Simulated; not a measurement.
# Ti4C2S2, a composed functional +U: a self-consistent calculation at fixed positions

Program: an electronic-structure code (development build), plane waves with its own PAW datasets. The cell is a slab in vacuum. It was generated, and needn't be a real material.

## Input

Lengths are in Å, energies in eV and positions fractional. Keys for the starting density, mixing and convergence are left out.

```yaml
crystal:
  lattice:
    - [3.098387, 0.0, 0.0]
    - [-0.028651, -10.826221, 0.0]
    - [0.0, 0.0, 19.20009106]
  atoms:
    - { symbol: Ti, position: [0.645823, 0.114544, 0.49029265], spin: 1.0 }
    - { symbol: Ti, position: [0.098792, 0.606109, 0.54481585], spin: 1.0 }
    - { symbol: Ti, position: [0.506141, 0.379286, 0.49169135], spin: 1.0 }
    - { symbol: Ti, position: [0.103292, 0.902636, 0.55729377], spin: 1.0 }
    - { symbol: C, position: [0.098916, 0.990434, 0.44270623], spin: 0.0 }
    - { symbol: C, position: [0.052327, 0.477969, 0.4439378], spin: 0.0 }
    - { symbol: S, position: [0.092904, 0.256196, 0.54799083], spin: 0.0 }
    - { symbol: S, position: [0.638156, 0.775777, 0.49149432], spin: 0.0 }
kpoints:
  mp_grid: { grid: [6, 2, 1], shift: [0.0, 0.0, 0.0] }
magnetization:
  spin_polarized: true
scf:
  occupations: { method: fermi_dirac }
hamiltonian:
  pseudopotentials: { kind: paw }
  xc: { exchange: r2scan, correlation: pbe }
  hubbard:
    projectors: all-electron-ortho-atomic
    sites: [{ species: Ti, l: d, u_eff: 6.8 }]
efield:
  axis: 3
  dipole_correction: true
basis:
  ecutwfc: 500
```

## Result

- Free energy: -12310.2077 eV per cell, -1538.7760 eV per atom (its zero depends on the PAW datasets)
- Energy extrapolated to zero smearing: -12310.2040 eV per cell
- Valence electrons: 68
- k-points at the start of the run: 8
- Spin: collinear
- Total spin moment of the cell: about 4.0 μB

Electrons near each atom are the smooth valence density's integral over a sphere (radii in Å: Ti 1.40, C 1.06, S 1.32). The spheres may overlap, only waves up to 11 Å⁻¹ are summed, and the values aren't ionic charges. The spin moments are the program's own, from other spheres that don't overlap.

| Atom | Electrons | Spin moment, μB |
|---|---|---|
| Ti 1 | 10.93 | 1.18 |
| Ti 2 | 10.60 | 1.53 |
| Ti 3 | 11.36 | 0.87 |
| Ti 4 | 10.83 | 1.56 |
| C 5 | 3.38 | -1.48 |
| C 6 | 3.52 | -1.12 |
| S 7 | 5.80 | -0.04 |
| S 8 | 5.52 | -0.10 |

Long-wave Fourier components of the smooth valence density, as the integral over the cell of the density times exp(-iG·r), in electrons:

| h k l | d, Å | Re | Im |
|---|---|---|---|
| 0 0 1 | 19.200 | -64.8 | 4.67 |
| 0 1 0 | 10.826 | 1.39 | -2.12 |
| 0 0 2 | 9.600 | 56.2 | -8.30 |
| 0 1 1 | 9.430 | -4.17 | 3.09 |
| 0 1 -1 | 9.430 | 1.94 | 1.85 |
| 0 1 2 | 7.183 | 6.04 | -4.40 |
| 0 1 -2 | 7.183 | -5.27 | -2.46 |
| 0 0 3 | 6.400 | -44.1 | 10.3 |
| 0 1 3 | 5.509 | -6.97 | 5.70 |
| 0 1 -3 | 5.509 | 8.07 | 3.89 |
| 0 2 0 | 5.413 | 5.02 | 3.15 |
| 0 2 1 | 5.210 | -4.78 | -4.66 |
| 0 2 -1 | 5.210 | -4.24 | -0.87 |
| 0 0 4 | 4.800 | 31.0 | -10.5 |

This state isn't known to be the ground state.
